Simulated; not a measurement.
# K2Hg7P6, r2SCAN: a self-consistent calculation at fixed positions

Program: an electronic-structure code (development build), plane waves with its own PAW datasets. The cell is a crystal's, with a point defect. It was generated, and needn't be a real material.

## Input

Lengths are in Å, energies in eV and positions fractional. Keys for the starting density, mixing and convergence are left out.

```yaml
crystal:
  lattice:
    - [6.539115, 3.704431, -0.006119]
    - [-2.202653, 3.744178, -0.012454]
    - [2.188286, 1.200806, 11.862037]
  atoms:
    - { symbol: K, position: [0.994525, 0.458017, 0.499363] }
    - { symbol: K, position: [0.500471, 0.959202, 0.471953] }
    - { symbol: Hg, position: [0.397911, 0.507549, 0.286365] }
    - { symbol: Hg, position: [0.929665, 0.976876, 0.299655] }
    - { symbol: Hg, position: [0.053825, 0.035211, 0.725109] }
    - { symbol: Hg, position: [0.617999, 0.502144, 0.716597] }
    - { symbol: Hg, position: [0.767735, 0.972529, 0.893998] }
    - { symbol: Hg, position: [0.305282, 0.112006, 0.097809] }
    - { symbol: Hg, position: [0.742835, 0.545328, 0.096779] }
    - { symbol: P, position: [0.300734, 0.509623, 0.675023] }
    - { symbol: P, position: [0.777763, 0.028915, 0.688141] }
    - { symbol: P, position: [0.200956, 0.043878, 0.321064] }
    - { symbol: P, position: [0.704567, 0.434769, 0.295303] }
    - { symbol: P, position: [0.048367, 0.961613, 0.011532] }
    - { symbol: P, position: [0.444786, 0.536544, 0.999985] }
kpoints:
  mp_grid: { grid: [3, 4, 2], shift: [0.5, 0.5, 0.0] }
magnetization:
  spin_polarized: true
scf:
  occupations: { method: fermi_dirac }
hamiltonian:
  pseudopotentials: { kind: paw }
  xc: r2scan
basis:
  ecutwfc: 500
```

## Result

- Free energy: -104429.5469 eV per cell, -6961.9698 eV per atom (its zero depends on the PAW datasets)
- Energy extrapolated to zero smearing: -104429.4570 eV per cell
- Valence electrons: 188
- k-points at the start of the run: 12
- Spin: collinear
- Total spin moment of the cell: about 1.1 μB

Electrons near each atom are the smooth valence density's integral over a sphere (radii in Å: K 1.40, Hg 1.40, P 1.39). The spheres may overlap, only waves up to 11 Å⁻¹ are summed, and the values aren't ionic charges. The spin moments are the program's own, from other spheres that don't overlap.

| Atom | Electrons | Spin moment, μB |
|---|---|---|
| K 1 | 7.88 | 0.00 |
| K 2 | 7.87 | 0.01 |
| Hg 3 | 18.76 | 0.00 |
| Hg 4 | 18.84 | 0.01 |
| Hg 5 | 18.77 | 0.01 |
| Hg 6 | 18.72 | 0.01 |
| Hg 7 | 18.60 | 0.00 |
| Hg 8 | 18.77 | 0.02 |
| Hg 9 | 18.61 | 0.01 |
| P 10 | 4.22 | 0.17 |
| P 11 | 4.95 | 0.00 |
| P 12 | 4.99 | 0.02 |
| P 13 | 4.64 | 0.03 |
| P 14 | 4.13 | 0.37 |
| P 15 | 4.33 | 0.02 |

Long-wave Fourier components of the smooth valence density, as its integral over the cell times exp(-iG·r), in electrons:

| h k l | d, Å | Re | Im |
|---|---|---|---|
| 0 0 1 | 11.864 | 14.7 | -11.5 |
| 1 0 0 | 7.355 | 0.12 | 20.0 |
| 1 0 1 | 6.918 | -25.4 | 19.6 |
| 0 0 2 | 5.932 | -35.1 | -9.09 |
| 1 0 -1 | 5.746 | 13.4 | 3.28 |
| 1 0 2 | 5.163 | -16.7 | 8.23 |
| 0 1 0 | 4.343 | 11.8 | -4.32 |
| 1 0 -2 | 4.214 | 6.28 | -8.54 |
| 0 1 -1 | 4.086 | 8.83 | -10.7 |
| 0 1 1 | 4.071 | 8.63 | 9.37 |
| 0 0 3 | 3.955 | 27.4 | -23.2 |
| 1 0 3 | 3.825 | -3.19 | -1.07 |
| 1 -1 0 | 3.764 | 59.0 | -7.96 |
| 2 0 1 | 3.736 | 2.71 | 11.0 |

This state isn't known to be the ground state.
